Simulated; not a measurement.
# CrCa3O, a composed functional: a self-consistent calculation at fixed positions

Program: an electronic-structure code (development build), plane waves with its own PAW datasets. The cell is a known structure type with other elements put in, at an estimated volume. It was generated, and needn't be a real material.

## Input

Lengths are in Å, energies in eV and positions fractional. Keys for the starting density, mixing and convergence are left out.

```yaml
crystal:
  lattice:
    - [4.628321, 0.0, 0.0]
    - [0.0, 4.628321, 0.0]
    - [0.0, 0.0, 4.628321]
  atoms:
    - { symbol: Cr, position: [0.5, 0.5, 0.5], spin: 3.0 }
    - { symbol: Ca, position: [0.5, 0.0, 0.0] }
    - { symbol: Ca, position: [0.0, 0.5, 0.0] }
    - { symbol: Ca, position: [0.0, 0.0, 0.5] }
    - { symbol: O, position: [0.0, 0.0, 0.0] }
kpoints:
  mp_grid: { grid: [2, 2, 2], shift: [0, 0, 0] }
magnetization:
  spin_polarized: true
scf:
  occupations: { method: fermi_dirac }
hamiltonian:
  pseudopotentials: { kind: paw }
  xc:
    exchange: pbe
    correlation: pbe
    exx: { coeff: 0.18, omega: 0.149 }
basis:
  ecutwfc: 420
```

## Result

The hybrid ran on the mesh above. Its free energy and density were then corrected to a 4×4×4 mesh, by adding the change that a PBE run showed between the two meshes.

- Free energy: -9398.3426 eV per cell, -1879.6685 eV per atom (its zero depends on the PAW datasets)
- Valence electrons: 50
- k-points at the start of the run: 4
- Spin: collinear
- Total spin moment of the cell: about 5.1 μB

Electrons near each atom are the smooth valence density's integral over a sphere (radii in Å: Cr 1.40, Ca 1.40, O 0.95). The spheres may overlap, only waves up to 11 Å⁻¹ are summed, and the values aren't ionic charges. The spin moments are the program's own, from other spheres that don't overlap.

| Atom | Electrons | Spin moment, μB |
|---|---|---|
| Cr 1 | 12.99 | 4.38 |
| Ca 2 | 8.62 | 0.01 |
| Ca 3 | 8.62 | 0.01 |
| Ca 4 | 8.62 | 0.01 |
| O 5 | 5.75 | 0.01 |

Long-wave Fourier components of the smooth valence density, as its integral over the cell times exp(-iG·r), in electrons:

| h k l | d, Å | Re | Im |
|---|---|---|---|
| 0 0 1 | 4.628 | 1.14 | 0.00 |
| 0 1 0 | 4.628 | 1.14 | 0.00 |
| 1 0 0 | 4.628 | 1.14 | 0.00 |
| 0 1 1 | 3.273 | 8.65 | 0.00 |
| 0 1 -1 | 3.273 | 8.65 | 0.00 |
| 1 0 1 | 3.273 | 8.65 | 0.00 |
| 1 0 -1 | 3.273 | 8.65 | 0.00 |
| 1 1 0 | 3.273 | 8.65 | 0.00 |
| 1 -1 0 | 3.273 | 8.65 | 0.00 |
| 1 1 1 | 2.672 | -19.5 | 0.00 |
| 1 1 -1 | 2.672 | -19.5 | 0.00 |
| 1 -1 1 | 2.672 | -19.5 | 0.00 |
| 1 -1 -1 | 2.672 | -19.5 | 0.00 |
| 0 0 2 | 2.314 | 24.7 | 0.00 |

This state isn't known to be the ground state.
